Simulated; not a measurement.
# La2Se6In2, r2SCAN: a self-consistent calculation at fixed positions

Program: an electronic-structure code (development build), plane waves with its own PAW datasets. The cell is a known structure type with other elements put in, at an estimated volume. It was generated, and needn't be a real material.

## Input

Lengths are in Å, energies in eV and positions fractional. Keys for the starting density, mixing and convergence are left out.

```yaml
crystal:
  lattice:
    - [4.077446, 0.0, 0.0]
    - [2.038723, -6.572542, 0.0]
    - [0.0, 0.0, -9.970748]
  atoms:
    - { symbol: La, position: [0.74759, 0.50482, 0.75] }
    - { symbol: La, position: [0.25241, 0.49518, 0.25] }
    - { symbol: Se, position: [0.0831, 0.8338, 0.75] }
    - { symbol: Se, position: [0.9169, 0.1662, 0.25] }
    - { symbol: In, position: [0.0, 0.0, 0.0] }
    - { symbol: In, position: [0.0, 0.0, 0.5] }
    - { symbol: Se, position: [0.35719, 0.28562, 0.9393] }
    - { symbol: Se, position: [0.64281, 0.71438, 0.4393] }
    - { symbol: Se, position: [0.64281, 0.71438, 0.0607] }
    - { symbol: Se, position: [0.35719, 0.28562, 0.5607] }
kpoints:
  mp_grid: { grid: [5, 3, 2], shift: [0.0, 0.5, 0.5] }
magnetization:
  spin_polarized: false
scf:
  occupations: { method: fermi_dirac, width: 0.0859 }
  lower_state_search: "off"
hamiltonian:
  pseudopotentials: { kind: paw }
  xc: r2scan
basis:
  ecutwfc: 500
```

## Result

- Free energy: -56636.6254 eV per cell, -5663.6625 eV per atom (its zero depends on the PAW datasets)
- Energy extrapolated to zero smearing: -56636.6253 eV per cell
- Valence electrons: 144
- k-points at the start of the run: 8
- Spin: not polarised

Electrons near each atom are the smooth valence density's integral over a sphere (radii in Å: La 1.40, Se 1.40, In 1.40). The spheres may overlap, only waves up to 11 Å⁻¹ are summed, and the values aren't ionic charges.

| Atom | Electrons |
|---|---|
| La 1 | 8.11 |
| La 2 | 8.11 |
| Se 3 | 15.14 |
| Se 4 | 15.14 |
| In 5 | 11.24 |
| In 6 | 11.24 |
| Se 7 | 15.07 |
| Se 8 | 15.07 |
| Se 9 | 15.07 |
| Se 10 | 15.07 |

Long-wave Fourier components of the smooth valence density, as its integral over the cell times exp(-iG·r), in electrons:

| h k l | d, Å | Re | Im |
|---|---|---|---|
| 0 1 0 | 6.572 | 7.27 | 0.00 |
| 0 1 1 | 5.488 | -4.44 | 0.00 |
| 0 1 -1 | 5.488 | 4.44 | 0.00 |
| 0 0 2 | 4.985 | 18.4 | 0.00 |
| 0 1 2 | 3.972 | 8.81 | 0.00 |
| 0 1 -2 | 3.972 | 8.81 | 0.00 |
| 1 0 0 | 3.894 | 8.06 | 0.00 |
| 1 1 0 | 3.894 | 8.06 | 0.00 |
| 1 0 1 | 3.627 | 16.0 | 0.00 |
| 1 0 -1 | 3.627 | -16.0 | 0.00 |
| 1 1 1 | 3.627 | -16.0 | 0.00 |
| 1 1 -1 | 3.627 | 16.0 | 0.00 |
| 0 2 0 | 3.286 | -27.9 | 0.00 |
| 0 2 1 | 3.121 | -26.1 | 0.00 |

This state isn't known to be the ground state.
